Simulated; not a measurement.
# FH3C2, a composed functional: a self-consistent calculation at fixed positions

Program: an electronic-structure code (development build), plane waves with its own PAW datasets. The cell is a known structure type with other elements put in, then strained and with its atoms displaced. It was generated, and needn't be a real material.

## Input

Lengths are in Å, energies in eV and positions fractional. Keys for the starting density, mixing and convergence are left out.

```yaml
crystal:
  lattice:
    - [1.51794, 2.672752, 0.011479]
    - [-1.552045, 2.692442, -0.011095]
    - [0.038281, 0.000377, 5.399744]
  atoms:
    - { symbol: F, position: [0.986633, 0.02368, 0.507074] }
    - { symbol: H, position: [0.325422, 0.346356, 0.123708] }
    - { symbol: H, position: [0.696635, 0.650181, 0.867214] }
    - { symbol: H, position: [0.015339, 0.036542, 0.000292] }
    - { symbol: C, position: [0.352831, 0.337254, 0.772539] }
    - { symbol: C, position: [0.67297, 0.669053, 0.22413] }
kpoints:
  mp_grid: { grid: [7, 7, 4], shift: [0.5, 0.0, 0.0] }
magnetization:
  spin_polarized: false
scf:
  occupations: { method: fermi_dirac, width: 0.02 }
  lower_state_search: "off"
hamiltonian:
  pseudopotentials: { kind: paw }
  xc: { exchange: slater, correlation: lda }
basis:
  ecutwfc: 420
```

## Result

- Free energy: -1311.2903 eV per cell, -218.5484 eV per atom (its zero depends on the PAW datasets)
- Energy extrapolated to zero smearing: -1311.2876 eV per cell
- Valence electrons: 18
- k-points at the start of the run: 99
- Spin: not polarised

Electrons near each atom are the smooth valence density's integral over a sphere (radii in Å: F 0.96, H 0.66, C 1.06). The spheres may overlap, only waves up to 11 Å⁻¹ are summed, and the values aren't ionic charges.

| Atom | Electrons |
|---|---|
| F 1 | 6.49 |
| H 2 | 0.48 |
| H 3 | 0.48 |
| H 4 | 0.43 |
| C 5 | 2.98 |
| C 6 | 2.97 |

Long-wave Fourier components of the smooth valence density, as its integral over the cell times exp(-iG·r), in electrons:

| h k l | d, Å | Re | Im |
|---|---|---|---|
| 0 0 1 | 5.399 | -3.56 | 0.32 |
| 0 0 2 | 2.700 | 2.01 | -0.52 |
| 1 1 0 | 2.682 | 3.34 | -0.29 |
| 0 1 0 | 2.679 | 3.08 | -0.82 |
| 1 0 0 | 2.650 | 3.22 | 0.54 |
| 0 1 -1 | 2.412 | -6.87 | 0.47 |
| 1 1 1 | 2.403 | -6.83 | 0.61 |
| 1 1 -1 | 2.402 | -2.75 | -0.22 |
| 1 0 1 | 2.391 | -2.85 | -0.34 |
| 0 1 1 | 2.388 | -2.75 | 0.72 |
| 1 0 -1 | 2.367 | -6.48 | -0.41 |
| 0 1 -2 | 1.914 | 4.78 | -0.34 |
| 1 1 2 | 1.903 | 4.63 | -0.68 |
| 1 0 2 | 1.903 | 4.83 | -0.13 |

This state isn't known to be the ground state.
